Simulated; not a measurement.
# K2F6Mn2, BLYP: a self-consistent calculation at fixed positions

Program: an electronic-structure code (development build), plane waves with its own PAW datasets. The cell is a known structure type with other elements put in, at an estimated volume. It was generated, and needn't be a real material.

## Input

Lengths are in Å, energies in eV and positions fractional. Keys for the starting density, mixing and convergence are left out.

```yaml
crystal:
  lattice:
    - [8.167676, 0.0, 0.0]
    - [0.0, 4.083838, 0.0]
    - [0.0, 0.0, 4.083838]
  atoms:
    - { symbol: K, position: [0.0, 0.0, 0.0] }
    - { symbol: K, position: [0.5, 0.0, 0.0] }
    - { symbol: F, position: [0.0, 0.5, 0.5] }
    - { symbol: F, position: [0.5, 0.5, 0.5] }
    - { symbol: F, position: [0.25, 0.0, 0.5] }
    - { symbol: F, position: [0.75, 0.0, 0.5] }
    - { symbol: F, position: [0.25, 0.5, 0.0] }
    - { symbol: F, position: [0.75, 0.5, 0.0] }
    - { symbol: Mn, position: [0.25, 0.5, 0.5], spin: 4.5 }
    - { symbol: Mn, position: [0.75, 0.5, 0.5], spin: -4.5 }
kpoints:
  mp_grid: { grid: [3, 5, 5], shift: [0.5, 0.5, 0.5] }
magnetization:
  spin_polarized: true
scf:
  occupations: { method: fermi_dirac, width: 0.0254 }
hamiltonian:
  pseudopotentials: { kind: paw }
  xc: blyp
basis:
  ecutwfc: 420
```

## Result

- Free energy: -15773.5727 eV per cell, -1577.3573 eV per atom (its zero depends on the PAW datasets)
- Energy extrapolated to zero smearing: -15773.5727 eV per cell
- Valence electrons: 90
- k-points at the start of the run: 12
- Spin: collinear
- Total spin moment of the cell: about 0.0 μB

Electrons near each atom are the smooth valence density's integral over a sphere (radii in Å: K 1.40, F 0.96, Mn 1.40). The spheres may overlap, only waves up to 11 Å⁻¹ are summed, and the values aren't ionic charges. The spin moments are the program's own, from other spheres that don't overlap.

| Atom | Electrons | Spin moment, μB |
|---|---|---|
| K 1 | 7.83 | 0.00 |
| K 2 | 7.83 | 0.00 |
| F 3 | 6.75 | 0.00 |
| F 4 | 6.75 | 0.00 |
| F 5 | 6.75 | 0.09 |
| F 6 | 6.75 | -0.09 |
| F 7 | 6.75 | 0.09 |
| F 8 | 6.75 | -0.09 |
| Mn 9 | 14.53 | 4.07 |
| Mn 10 | 14.53 | -4.07 |

Long-wave Fourier components of the smooth valence density, as its integral over the cell times exp(-iG·r), in electrons:

| h k l | d, Å | Re | Im |
|---|---|---|---|
| 0 0 1 | 4.084 | -23.7 | 0.00 |
| 0 1 0 | 4.084 | -23.7 | 0.00 |
| 2 0 0 | 4.084 | -23.6 | 0.00 |
| 0 1 1 | 2.888 | 19.2 | 0.00 |
| 0 1 -1 | 2.888 | 19.2 | 0.00 |
| 2 0 1 | 2.888 | 19.2 | 0.00 |
| 2 0 -1 | 2.888 | 19.2 | 0.00 |
| 2 1 0 | 2.888 | 19.2 | 0.00 |
| 2 -1 0 | 2.888 | 19.2 | 0.00 |
| 2 1 1 | 2.358 | 18.2 | 0.00 |
| 2 1 -1 | 2.358 | 18.2 | 0.00 |
| 2 -1 1 | 2.358 | 18.2 | 0.00 |
| 2 -1 -1 | 2.358 | 18.2 | 0.00 |
| 0 0 2 | 2.042 | 46.4 | 0.00 |

This state isn't known to be the ground state.
